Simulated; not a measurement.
# C4O8, a composed functional: a self-consistent calculation at fixed positions

Program: an electronic-structure code (development build), plane waves with its own PAW datasets. The cell is strained, with displaced atoms. It was generated, and needn't be a real material.

## Input

Lengths are in Å, energies in eV and positions fractional. Keys for the starting density, mixing and convergence are left out.

```yaml
crystal:
  lattice:
    - [5.54693665, -0.10711447, -0.06490133]
    - [-0.10711447, 5.56836168, -0.02405855]
    - [-0.06490133, -0.02405855, 5.42457755]
  atoms:
    - { symbol: C, position: [0.98502623, 0.00848434, 0.00556373] }
    - { symbol: C, position: [0.47781732, 0.99306691, 0.48217617] }
    - { symbol: C, position: [0.48826333, 0.51678424, 0.00105875] }
    - { symbol: C, position: [0.01107543, 0.49893069, 0.49036523] }
    - { symbol: O, position: [0.11548692, 0.12272654, 0.08998774] }
    - { symbol: O, position: [0.38680359, 0.87249525, 0.61365765] }
    - { symbol: O, position: [0.60644693, 0.3987681, 0.89493935] }
    - { symbol: O, position: [0.86334582, 0.57942151, 0.37744869] }
    - { symbol: O, position: [0.88435288, 0.8994695, 0.91119469] }
    - { symbol: O, position: [0.62253273, 0.11363676, 0.38946467] }
    - { symbol: O, position: [0.41839918, 0.60769703, 0.10719091] }
    - { symbol: O, position: [0.10439084, 0.40556347, 0.59811337] }
kpoints:
  mp_grid: { grid: [3, 3, 4], shift: [0.0, 0.5, 0.5] }
magnetization:
  spin_polarized: false
scf:
  occupations: { method: cold, width: 0.0288 }
  lower_state_search: "off"
hamiltonian:
  pseudopotentials: { kind: paw }
  xc: { exchange: { b88: 0.1, pbe: 0.9 }, correlation: pbe }
basis:
  ecutwfc: 420
```

## Result

- Free energy: -5520.5318 eV per cell, -460.0443 eV per atom (its zero depends on the PAW datasets)
- Energy extrapolated to zero smearing: -5520.5318 eV per cell
- Valence electrons: 64
- k-points at the start of the run: 18
- Spin: not polarised

Electrons near each atom are the smooth valence density's integral over a sphere (radii in Å: C 1.06, O 0.95). The spheres may overlap, only waves up to 11 Å⁻¹ are summed, and the values aren't ionic charges.

| Atom | Electrons |
|---|---|
| C 1 | 8.06 |
| C 2 | 6.40 |
| C 3 | 8.11 |
| C 4 | 7.58 |
| O 5 | 6.33 |
| O 6 | 6.14 |
| O 7 | 6.18 |
| O 8 | 6.14 |
| O 9 | 6.53 |
| O 10 | 6.03 |
| O 11 | 6.72 |
| O 12 | 6.52 |

Long-wave Fourier components of the smooth valence density, as its integral over the cell times exp(-iG·r), in electrons:

| h k l | d, Å | Re | Im |
|---|---|---|---|
| 0 1 0 | 5.565 | -1.83 | -0.33 |
| 1 0 0 | 5.543 | -1.06 | 1.36 |
| 0 0 1 | 5.423 | 1.25 | -1.31 |
| 1 -1 0 | 4.005 | 0.65 | 1.70 |
| 1 0 -1 | 3.924 | -1.95 | 0.60 |
| 0 1 -1 | 3.902 | 2.10 | -0.52 |
| 0 1 1 | 3.866 | 0.55 | 0.44 |
| 1 1 0 | 3.853 | 1.03 | -2.87 |
| 1 0 1 | 3.831 | 1.49 | 0.73 |
| 1 -1 -1 | 3.238 | 28.4 | 0.49 |
| 1 -1 1 | 3.206 | 27.3 | 0.00 |
| 1 1 -1 | 3.176 | 25.0 | -0.69 |
| 1 1 1 | 3.107 | 23.3 | 1.36 |
| 0 2 0 | 2.783 | 15.6 | -0.26 |

This state isn't known to be the ground state.
